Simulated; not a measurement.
# PrC2, a composed functional: a self-consistent calculation at fixed positions

Program: an electronic-structure code (development build), plane waves with its own PAW datasets. The cell is a known structure type with other elements put in, at an estimated volume. It was generated, and needn't be a real material.

## Input

Lengths are in Å, energies in eV and positions fractional. Keys for the starting density, mixing and convergence are left out.

```yaml
crystal:
  lattice:
    - [0.0, 3.754807, 0.0]
    - [3.754807, 0.0, 0.0]
    - [1.877404, 1.877404, -3.159487]
  atoms:
    - { symbol: Pr, position: [0.0, 0.0, 0.0] }
    - { symbol: C, position: [0.3951, 0.3951, 0.2098] }
    - { symbol: C, position: [0.6049, 0.6049, 0.7902] }
kpoints:
  mp_grid: { grid: [6, 6, 6], shift: [0.0, 0.0, 0.0] }
magnetization:
  spin_polarized: false
scf:
  occupations: { method: fermi_dirac }
  lower_state_search: standard
hamiltonian:
  pseudopotentials: { kind: paw }
  xc: { exchange: r2scan, correlation: pbesol }
basis:
  ecutwfc: 500
```

## Result

- Free energy: -7464.0416 eV per cell, -2488.0139 eV per atom (its zero depends on the PAW datasets)
- Energy extrapolated to zero smearing: -7463.9154 eV per cell
- Valence electrons: 21
- k-points at the start of the run: 112 (the crystal's symmetry wasn't imposed)
- Spin: not polarised

Electrons near each atom are the smooth valence density's integral over a sphere (radii in Å: Pr 1.40, C 1.06). The spheres may overlap, only waves up to 11 Å⁻¹ are summed, and the values aren't ionic charges.

| Atom | Electrons |
|---|---|
| Pr 1 | 10.41 |
| C 2 | 4.21 |
| C 3 | 4.21 |

Long-wave Fourier components of the smooth valence density, as its integral over the cell times exp(-iG·r), in electrons:

| h k l | d, Å | Re | Im |
|---|---|---|---|
| 0 1 1 | 3.228 | 2.10 | 0.00 |
| 1 0 1 | 3.228 | 2.11 | 0.00 |
| 0 1 0 | 3.228 | 2.11 | 0.00 |
| 1 0 0 | 3.228 | 2.11 | 0.00 |
| 0 0 1 | 3.159 | 6.93 | 0.00 |
| 1 -1 0 | 2.655 | 8.80 | 0.00 |
| 1 1 1 | 2.655 | 8.80 | 0.00 |
| 1 1 2 | 2.033 | 3.09 | 0.00 |
| 1 -1 1 | 2.033 | 3.12 | 0.00 |
| 1 -1 -1 | 2.033 | 3.09 | 0.00 |
| 1 1 0 | 2.033 | 3.12 | 0.00 |
| 0 2 1 | 1.877 | 3.95 | 0.00 |
| 2 0 1 | 1.877 | 3.96 | 0.00 |
| 0 1 2 | 1.837 | 2.45 | 0.00 |

This state isn't known to be the ground state.
